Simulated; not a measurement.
# Tb5Co2Ca5, a composed functional: a self-consistent calculation at fixed positions

Program: an electronic-structure code (development build), plane waves with its own PAW datasets. The cell is a known structure type with other elements put in, at an estimated volume. It was generated, and needn't be a real material.

## Input

Lengths are in Å, energies in eV and positions fractional. Keys for the starting density, mixing and convergence are left out.

```yaml
crystal:
  lattice:
    - [0.0, 0.0, 6.617708]
    - [4.865962, -4.865962, 3.308854]
    - [4.865962, 4.865962, -3.308854]
  atoms:
    - { symbol: Tb, position: [0.0, 0.3101, 0.3101] }
    - { symbol: Tb, position: [0.3101, 0.6899, 0.3101] }
    - { symbol: Tb, position: [0.0, 0.6899, 0.6899] }
    - { symbol: Tb, position: [0.6899, 0.3101, 0.6899] }
    - { symbol: Co, position: [0.733, 0.5, 0.5] }
    - { symbol: Co, position: [0.233, 0.5, 0.5] }
    - { symbol: Tb, position: [0.506, 0.0, 0.0] }
    - { symbol: Ca, position: [0.971, 0.0, 0.0] }
    - { symbol: Ca, position: [0.5203, 0.0, 0.4166] }
    - { symbol: Ca, position: [0.5203, 0.5834, 0.0] }
    - { symbol: Ca, position: [0.1037, 0.0, 0.5834] }
    - { symbol: Ca, position: [0.1037, 0.4166, 0.0] }
kpoints:
  mp_grid: { grid: [4, 3, 3], shift: [0.5, 0.0, 0.0] }
magnetization:
  spin_polarized: false
scf:
  occupations: { method: fermi_dirac, width: 0.0417 }
  lower_state_search: "off"
hamiltonian:
  pseudopotentials: { kind: paw }
  xc: { exchange: { rpw86: 0.76, rpbe: 0.24 }, correlation: pbesol }
basis:
  ecutwfc: 420
```

## Result

- Free energy: -69488.3177 eV per cell, -5790.6931 eV per atom (its zero depends on the PAW datasets)
- Energy extrapolated to zero smearing: -69488.1342 eV per cell
- Valence electrons: 179
- k-points at the start of the run: 12
- Spin: not polarised

Electrons near each atom are the smooth valence density's integral over a sphere (radii in Å: Tb 1.40, Co 1.39, Ca 1.40). The spheres may overlap, only waves up to 11 Å⁻¹ are summed, and the values aren't ionic charges.

| Atom | Electrons |
|---|---|
| Tb 1 | 17.21 |
| Tb 2 | 17.21 |
| Tb 3 | 17.21 |
| Tb 4 | 17.20 |
| Co 5 | 16.94 |
| Co 6 | 16.94 |
| Tb 7 | 16.89 |
| Ca 8 | 8.69 |
| Ca 9 | 8.64 |
| Ca 10 | 8.64 |
| Ca 11 | 8.64 |
| Ca 12 | 8.64 |

Long-wave Fourier components of the smooth valence density, as its integral over the cell times exp(-iG·r), in electrons:

| h k l | d, Å | Re | Im |
|---|---|---|---|
| 0 0 1 | 6.881 | -29.1 | 0.00 |
| 0 1 0 | 6.881 | -29.1 | 0.00 |
| 1 0 0 | 5.472 | 9.10 | -5.71 |
| 1 0 -1 | 5.472 | 9.10 | -5.71 |
| 1 1 0 | 5.472 | 9.10 | -5.71 |
| 1 1 -1 | 5.472 | 9.10 | -5.70 |
| 0 1 1 | 4.866 | 35.0 | 0.00 |
| 0 1 -1 | 4.866 | 35.0 | 0.00 |
| 1 0 1 | 3.636 | -33.7 | 6.92 |
| 1 0 -2 | 3.636 | -33.7 | 6.93 |
| 1 1 1 | 3.636 | -33.7 | 6.92 |
| 1 1 -2 | 3.636 | -33.7 | 6.93 |
| 1 2 0 | 3.636 | -33.7 | 6.93 |
| 1 2 -1 | 3.636 | -33.7 | 6.93 |

A later search on this cell and these settings reached a state 1.5 meV per atom lower, so the state above isn't the ground state.
